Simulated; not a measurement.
# GeSrTe2O8, PBE: a self-consistent calculation at fixed positions

Program: an electronic-structure code (development build), plane waves with its own PAW datasets. The cell is a known structure type with other elements put in, then strained and with its atoms displaced. It was generated, and needn't be a real material.

## Input

Lengths are in Å, energies in eV and positions fractional. Keys for the starting density, mixing and convergence are left out.

```yaml
crystal:
  lattice:
    - [4.203777, 2.723768, 0.078628]
    - [4.151639, -2.64288, 0.04566]
    - [0.437668, -0.042334, -7.592012]
  atoms:
    - { symbol: Ge, position: [0.006553, 0.997831, 0.991237] }
    - { symbol: Sr, position: [0.999368, 0.000705, 0.499608] }
    - { symbol: Te, position: [0.360553, 0.362518, 0.797497] }
    - { symbol: Te, position: [0.631928, 0.63656, 0.204244] }
    - { symbol: O, position: [0.234655, 0.238992, 0.952545] }
    - { symbol: O, position: [0.780663, 0.764111, 0.051399] }
    - { symbol: O, position: [0.307387, 0.313227, 0.600524] }
    - { symbol: O, position: [0.696298, 0.690385, 0.402694] }
    - { symbol: O, position: [0.727798, 0.234052, 0.812426] }
    - { symbol: O, position: [0.770577, 0.27011, 0.182616] }
    - { symbol: O, position: [0.269044, 0.770001, 0.184534] }
    - { symbol: O, position: [0.239492, 0.720998, 0.819212] }
kpoints:
  mp_grid: { grid: [4, 4, 3], shift: [0.5, 0.5, 0.5] }
magnetization:
  spin_polarized: false
scf:
  occupations: { method: fermi_dirac }
  lower_state_search: "off"
hamiltonian:
  pseudopotentials: { kind: paw }
  xc: pbe
basis:
  ecutwfc: 420
```

## Result

- Free energy: -26318.9412 eV per cell, -2193.2451 eV per atom (its zero depends on the PAW datasets)
- Energy extrapolated to zero smearing: -26318.9153 eV per cell
- Valence electrons: 104
- k-points at the start of the run: 24
- Spin: not polarised

Electrons near each atom are the smooth valence density's integral over a sphere (radii in Å: Ge 1.40, Sr 1.40, Te 1.40, O 0.95). The spheres may overlap, only waves up to 11 Å⁻¹ are summed, and the values aren't ionic charges.

| Atom | Electrons |
|---|---|
| Ge 1 | 13.91 |
| Sr 2 | 7.93 |
| Te 3 | 18.60 |
| Te 4 | 18.05 |
| O 5 | 6.22 |
| O 6 | 6.09 |
| O 7 | 6.08 |
| O 8 | 6.01 |
| O 9 | 5.99 |
| O 10 | 6.02 |
| O 11 | 6.00 |
| O 12 | 6.09 |

Long-wave Fourier components of the smooth valence density, as its integral over the cell times exp(-iG·r), in electrons:

| h k l | d, Å | Re | Im |
|---|---|---|---|
| 0 0 1 | 7.597 | 23.6 | 0.58 |
| 1 0 0 | 4.555 | -0.19 | -0.85 |
| 0 1 0 | 4.473 | -1.21 | 0.04 |
| 1 1 0 | 4.174 | 16.4 | 0.30 |
| 1 0 1 | 3.930 | 29.5 | -0.69 |
| 0 1 1 | 3.911 | 29.3 | 0.19 |
| 1 0 -1 | 3.884 | -19.7 | -1.31 |
| 0 1 -1 | 3.800 | -20.0 | -0.10 |
| 0 0 2 | 3.799 | -3.70 | 1.05 |
| 1 1 1 | 3.726 | -19.4 | 0.36 |
| 1 1 -1 | 3.594 | 36.0 | 0.02 |
| 0 1 2 | 2.944 | 27.9 | 1.05 |
| 1 0 2 | 2.937 | 29.1 | 0.31 |
| 1 0 -2 | 2.899 | 18.9 | -1.10 |

This state isn't known to be the ground state.
